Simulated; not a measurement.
# Be8Co2, HSE06: a self-consistent calculation at fixed positions

Program: an electronic-structure code (development build), plane waves with its own PAW datasets. The cell is a known structure type with other elements put in, at an estimated volume. It was generated, and needn't be a real material.

## Input

Lengths are in Å, energies in eV and positions fractional. Keys for the starting density, mixing and convergence are left out.

```yaml
crystal:
  lattice:
    - [3.545347, 0.0, 0.0]
    - [0.0, 3.545347, 0.0]
    - [0.0, 0.0, 7.419026]
  atoms:
    - { symbol: Be, position: [0.0, 0.0, 0.0] }
    - { symbol: Be, position: [0.5, 0.5, 0.0] }
    - { symbol: Be, position: [0.0, 0.5, 0.481] }
    - { symbol: Be, position: [0.5, 0.0, 0.519] }
    - { symbol: Co, position: [0.0, 0.5, 0.169] }
    - { symbol: Co, position: [0.5, 0.0, 0.831] }
    - { symbol: Be, position: [0.0, 0.0, 0.304] }
    - { symbol: Be, position: [0.5, 0.5, 0.304] }
    - { symbol: Be, position: [0.5, 0.5, 0.696] }
    - { symbol: Be, position: [0.0, 0.0, 0.696] }
kpoints:
  mp_grid: { grid: [3, 3, 2], shift: [0, 0, 0] }
magnetization:
  spin_polarized: false
scf:
  occupations: { method: methfessel_paxton, width: 0.2873 }
hamiltonian:
  pseudopotentials: { kind: paw }
  xc: hse06
basis:
  ecutwfc: 420
```

## Result

The hybrid ran on the mesh above. Its free energy and density were then corrected to a 5×5×3 mesh, by adding the change that a PBE run showed between the two meshes.

- Free energy: -10987.2714 eV per cell, -1098.7271 eV per atom (its zero depends on the PAW datasets)
- Valence electrons: 50
- k-points at the start of the run: 6
- Spin: not polarised

Electrons near each atom are the smooth valence density's integral over a sphere (radii in Å: Be 1.31, Co 1.39). The spheres may overlap, only waves up to 11 Å⁻¹ are summed, and the values aren't ionic charges.

| Atom | Electrons |
|---|---|
| Be 1 | 2.31 |
| Be 2 | 2.31 |
| Be 3 | 2.17 |
| Be 4 | 2.17 |
| Co 5 | 17.52 |
| Co 6 | 17.52 |
| Be 7 | 2.48 |
| Be 8 | 2.48 |
| Be 9 | 2.48 |
| Be 10 | 2.48 |

Long-wave Fourier components of the smooth valence density, as its integral over the cell times exp(-iG·r), in electrons:

| h k l | d, Å | Re | Im |
|---|---|---|---|
| 0 0 1 | 7.419 | 13.6 | 0.00 |
| 0 0 2 | 3.709 | -14.1 | 0.00 |
| 0 1 1 | 3.199 | 0.00 | 23.1 |
| 0 1 -1 | 3.199 | 0.00 | -23.1 |
| 1 0 1 | 3.199 | 0.00 | -23.1 |
| 1 0 -1 | 3.199 | 0.00 | 23.1 |
| 0 1 2 | 2.563 | 0.00 | 19.3 |
| 0 1 -2 | 2.563 | 0.00 | -19.3 |
| 1 0 2 | 2.563 | 0.00 | -19.3 |
| 1 0 -2 | 2.563 | 0.00 | 19.3 |
| 1 1 0 | 2.507 | -21.6 | 0.00 |
| 1 -1 0 | 2.507 | -21.6 | 0.00 |
| 0 0 3 | 2.473 | -21.7 | 0.00 |
| 1 1 1 | 2.375 | -10.0 | 0.00 |

This state isn't known to be the ground state.
